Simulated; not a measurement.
# Cs4I11SeV4, r2SCAN: a self-consistent calculation at fixed positions

Program: an electronic-structure code (development build), plane waves with its own PAW datasets. The cell is a crystal's, with a point defect. It was generated, and needn't be a real material.

## Input

Lengths are in Å, energies in eV and positions fractional. Keys for the starting density, mixing and convergence are left out.

```yaml
crystal:
  lattice:
    - [4.059018, 7.079034, -0.014795]
    - [-4.030277, 7.06244, 0.18413]
    - [-0.331738, 0.163039, 13.288685]
  atoms:
    - { symbol: Cs, position: [0.322059, 0.332308, 0.112561] }
    - { symbol: Cs, position: [0.300739, 0.335371, 0.623134] }
    - { symbol: Cs, position: [0.67083, 0.641881, 0.377023] }
    - { symbol: Cs, position: [0.674902, 0.656579, 0.895422] }
    - { symbol: I, position: [0.157266, 0.660922, 0.378494] }
    - { symbol: I, position: [0.185234, 0.655872, 0.876197] }
    - { symbol: I, position: [0.349285, 0.828856, 0.133825] }
    - { symbol: I, position: [0.336506, 0.807065, 0.611025] }
    - { symbol: I, position: [0.180665, 0.155398, 0.370463] }
    - { symbol: I, position: [0.153968, 0.13112, 0.892812] }
    - { symbol: I, position: [0.839943, 0.346778, 0.105558] }
    - { symbol: I, position: [0.806578, 0.351699, 0.605798] }
    - { symbol: I, position: [0.671628, 0.18057, 0.378605] }
    - { symbol: I, position: [0.644124, 0.205336, 0.879053] }
    - { symbol: I, position: [0.799467, 0.837183, 0.129353] }
    - { symbol: Se, position: [0.851504, 0.813387, 0.635325] }
    - { symbol: V, position: [0.003882, 0.986148, 0.988171] }
    - { symbol: V, position: [0.005341, 0.993833, 0.495498] }
    - { symbol: V, position: [3.7e-05, 0.992992, 0.26172] }
    - { symbol: V, position: [0.001003, 0.977896, 0.766628] }
kpoints:
  mp_grid: { grid: [3, 3, 2], shift: [0.0, 0.0, 0.0] }
magnetization:
  spin_polarized: false
scf:
  occupations: { method: gaussian, width: 0.0107 }
  lower_state_search: "off"
hamiltonian:
  pseudopotentials: { kind: paw }
  xc: r2scan
basis:
  ecutwfc: 500
```

## Result

- Free energy: -122712.4783 eV per cell, -6135.6239 eV per atom (its zero depends on the PAW datasets)
- Energy extrapolated to zero smearing: -122712.4767 eV per cell
- Valence electrons: 291
- k-points at the start of the run: 10
- Spin: not polarised

Electrons near each atom are the smooth valence density's integral over a sphere (radii in Å: Cs 1.40, I 1.40, Se 1.40, V 1.40). The spheres may overlap, only waves up to 11 Å⁻¹ are summed, and the values aren't ionic charges.

| Atom | Electrons |
|---|---|
| Cs 1 | 6.67 |
| Cs 2 | 6.67 |
| Cs 3 | 6.68 |
| Cs 4 | 6.69 |
| I 5 | 15.15 |
| I 6 | 15.17 |
| I 7 | 15.12 |
| I 8 | 15.12 |
| I 9 | 15.14 |
| I 10 | 15.25 |
| I 11 | 15.13 |
| I 12 | 15.10 |
| I 13 | 15.15 |
| I 14 | 15.12 |
| I 15 | 15.11 |
| Se 16 | 14.85 |
| V 17 | 11.94 |
| V 18 | 11.72 |
| V 19 | 11.70 |
| V 20 | 11.71 |

Long-wave Fourier components of the smooth valence density, as its integral over the cell times exp(-iG·r), in electrons:

| h k l | d, Å | Re | Im |
|---|---|---|---|
| 0 0 1 | 13.274 | 2.10 | -3.19 |
| 1 1 0 | 7.069 | 66.3 | -3.59 |
| 1 0 0 | 7.032 | 58.1 | -0.58 |
| 0 1 0 | 7.001 | 52.7 | 5.82 |
| 0 0 2 | 6.637 | 13.7 | 7.41 |
| 0 1 1 | 6.338 | 0.85 | -6.59 |
| 1 1 1 | 6.304 | -8.67 | 4.68 |
| 1 0 -1 | 6.295 | -2.47 | -0.90 |
| 1 1 -1 | 6.177 | 3.37 | -12.0 |
| 1 0 1 | 6.135 | -1.24 | 3.19 |
| 0 1 -1 | 6.057 | 5.77 | 1.97 |
| 0 1 2 | 4.955 | 27.5 | -0.63 |
| 1 0 -2 | 4.903 | -28.1 | -5.83 |
| 1 1 2 | 4.899 | -21.9 | 5.97 |

This state isn't known to be the ground state.
